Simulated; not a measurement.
# Na2Cr2S4, r2SCAN +U: a self-consistent calculation at fixed positions

Program: an electronic-structure code (development build), plane waves with its own PAW datasets. The cell matches entry 9012108 of the Crystallography Open Database, at 1.008 times its volume per atom.

## Input

Lengths are in Å, energies in eV and positions fractional. Keys for the starting density, mixing and convergence are left out.

```yaml
crystal:
  lattice:
    - [0.0, 2.05837649, 12.94305278]
    - [-1.78260225, -1.02918825, 12.94305278]
    - [1.78260225, -1.02918825, 12.94305278]
  atoms:
    - { symbol: Na, position: [0.25, 0.25, 0.25] }
    - { symbol: Na, position: [0.75, 0.75, 0.75] }
    - { symbol: Cr, position: [0.0, 0.0, 0.0], spin: 3.0 }
    - { symbol: Cr, position: [0.5, 0.5, 0.5], spin: -3.0 }
    - { symbol: S, position: [0.13335, 0.13335, 0.13335] }
    - { symbol: S, position: [0.63335, 0.63335, 0.63335] }
    - { symbol: S, position: [0.36665, 0.36665, 0.36665] }
    - { symbol: S, position: [0.86665, 0.86665, 0.86665] }
kpoints:
  mp_grid: { grid: [6, 6, 6], shift: [0.0, 0.0, 0.0] }
magnetization:
  spin_polarized: true
scf:
  occupations: { method: fermi_dirac }
hamiltonian:
  pseudopotentials: { kind: paw }
  xc: r2scan
  hubbard: { projectors: atomic, sites: [{ species: Cr, l: d, u_eff: 5.7 }] }
basis:
  ecutwfc: 500
```

## Result

- Free energy: -13368.7979 eV per cell, -1671.0997 eV per atom (its zero depends on the PAW datasets)
- Energy extrapolated to zero smearing: -13368.7977 eV per cell
- Valence electrons: 70
- k-points at the start of the run: 32
- Spin: collinear
- Total spin moment of the cell: about 0.0 μB

Electrons near each atom are the smooth valence density's integral over a sphere (radii in Å: Na 1.40, Cr 1.40, S 1.32). The spheres may overlap, only waves up to 11 Å⁻¹ are summed, and the values aren't ionic charges. The spin moments are the program's own, from other spheres that don't overlap.

| Atom | Electrons | Spin moment, μB |
|---|---|---|
| Na 1 | 8.31 | 0.00 |
| Na 2 | 8.31 | 0.00 |
| Cr 3 | 13.33 | 3.24 |
| Cr 4 | 13.33 | -3.24 |
| S 5 | 5.47 | 0.26 |
| S 6 | 5.47 | -0.26 |
| S 7 | 5.47 | -0.26 |
| S 8 | 5.47 | 0.26 |

Long-wave Fourier components of the smooth valence density, as its integral over the cell times exp(-iG·r), in electrons:

| h k l | d, Å | Re | Im |
|---|---|---|---|
| 2 2 2 | 6.471 | 15.1 | 0.00 |
| 4 4 4 | 3.236 | 23.4 | 0.00 |
| 0 1 1 | 3.049 | 4.37 | 0.00 |
| 1 0 1 | 3.049 | 4.37 | 0.00 |
| 1 1 0 | 3.049 | 4.37 | 0.00 |
| 2 1 1 | 2.942 | 21.5 | 0.00 |
| 1 1 2 | 2.942 | 21.5 | 0.00 |
| 1 2 1 | 2.942 | 21.5 | 0.00 |
| 3 2 3 | 2.605 | 36.8 | 0.00 |
| 3 3 2 | 2.605 | 36.8 | 0.00 |
| 2 3 3 | 2.605 | 36.8 | 0.00 |
| 4 3 3 | 2.417 | 0.64 | 0.00 |
| 3 3 4 | 2.417 | 0.64 | 0.00 |
| 3 4 3 | 2.417 | 0.64 | 0.00 |

This state isn't known to be the ground state.
